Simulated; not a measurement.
# Ir5Ce, r2SCAN with spin-orbit coupling: a self-consistent calculation at fixed positions

Program: an electronic-structure code (development build), plane waves with its own PAW datasets. The cell matches entry 1524079 of the Crystallography Open Database, at 1.017 times its volume per atom.

## Input

Lengths are in Å, energies in eV and positions fractional. Keys for the starting density, mixing and convergence are left out.

```yaml
crystal:
  lattice:
    - [5.312431, 0.0, 0.0]
    - [-2.656216, 4.600704, 0.0]
    - [0.0, 0.0, 4.352935]
  atoms:
    - { symbol: Ir, position: [0.3333, 0.6667, 0.0], spin: 1, spin_axis: [1.0, 0.0, 0.0] }
    - { symbol: Ir, position: [0.6666, 0.3333, 0.0], spin: 1, spin_axis: [1.0, 0.0, 0.0] }
    - { symbol: Ce, position: [0.0, 0.0, 0.0], spin: 1, spin_axis: [1.0, 0.0, 0.0] }
    - { symbol: Ir, position: [0.5, 0.0, 0.5], spin: 1, spin_axis: [1.0, 0.0, 0.0] }
    - { symbol: Ir, position: [0.5, 0.5, 0.5], spin: 1, spin_axis: [1.0, 0.0, 0.0] }
    - { symbol: Ir, position: [0.0, 0.5, 0.5], spin: 1, spin_axis: [1.0, 0.0, 0.0] }
kpoints:
  mp_grid: { grid: [4, 4, 4], shift: [0.0, 0.0, 0.5] }
magnetization:
  noncollinear: true
  spin_orbit: true
scf:
  occupations: { method: fermi_dirac }
hamiltonian:
  pseudopotentials: { kind: paw_fr }
  xc: r2scan
basis:
  ecutwfc: 500
```

## Result

- Free energy: -66197.1080 eV per cell, -11032.8513 eV per atom (its zero depends on the PAW datasets)
- Energy extrapolated to zero smearing: -66196.9735 eV per cell
- Valence electrons: 97
- k-points at the start of the run: 20
- Spin: spinor wavefunctions
- Total spin moment of the cell: about (0.1, 0.0, 0.0) μB

Electrons near each atom are the smooth valence density's integral over a sphere (radii in Å: Ir 1.40, Ce 1.40). The spheres may overlap, only waves up to 11 Å⁻¹ are summed, and the values aren't ionic charges. The spin moments are the program's own, under a smooth weight round each atom that overlaps its neighbours', so an atom can show some of a neighbour's spin and they needn't add up to the total.

| Atom | Electrons | Spin moment (x, y, z), μB |
|---|---|---|
| Ir 1 | 16.14 | -0.02, 0.00, 0.00 |
| Ir 2 | 16.14 | -0.02, 0.00, 0.00 |
| Ce 3 | 9.28 | 0.14, 0.00, 0.00 |
| Ir 4 | 16.17 | 0.00, 0.00, 0.00 |
| Ir 5 | 16.17 | 0.00, 0.00, 0.00 |
| Ir 6 | 16.17 | 0.00, 0.00, 0.00 |

Long-wave Fourier components of the smooth valence density, as the integral over the cell of the density times exp(-iG·r), in electrons:

| h k l | d, Å | Re | Im |
|---|---|---|---|
| 0 1 0 | 4.601 | -19.1 | 0.00 |
| 1 0 0 | 4.601 | -19.1 | 0.00 |
| 1 -1 0 | 4.601 | -19.1 | 0.00 |
| 0 0 1 | 4.353 | -5.61 | 0.00 |
| 0 1 1 | 3.162 | 4.87 | 0.00 |
| 0 1 -1 | 3.162 | 4.87 | 0.00 |
| 1 0 1 | 3.162 | 4.86 | 0.00 |
| 1 0 -1 | 3.162 | 4.86 | 0.00 |
| 1 -1 1 | 3.162 | 4.86 | 0.00 |
| 1 -1 -1 | 3.162 | 4.86 | 0.00 |
| 1 -2 0 | 2.656 | 12.0 | 0.01 |
| 1 1 0 | 2.656 | 12.0 | 0.01 |
| 2 -1 0 | 2.656 | 12.0 | 0.01 |
| 0 2 0 | 2.300 | 16.6 | 0.00 |

This state isn't known to be the ground state. An open f shell has many self-consistent states, and a run often ends in a higher one.
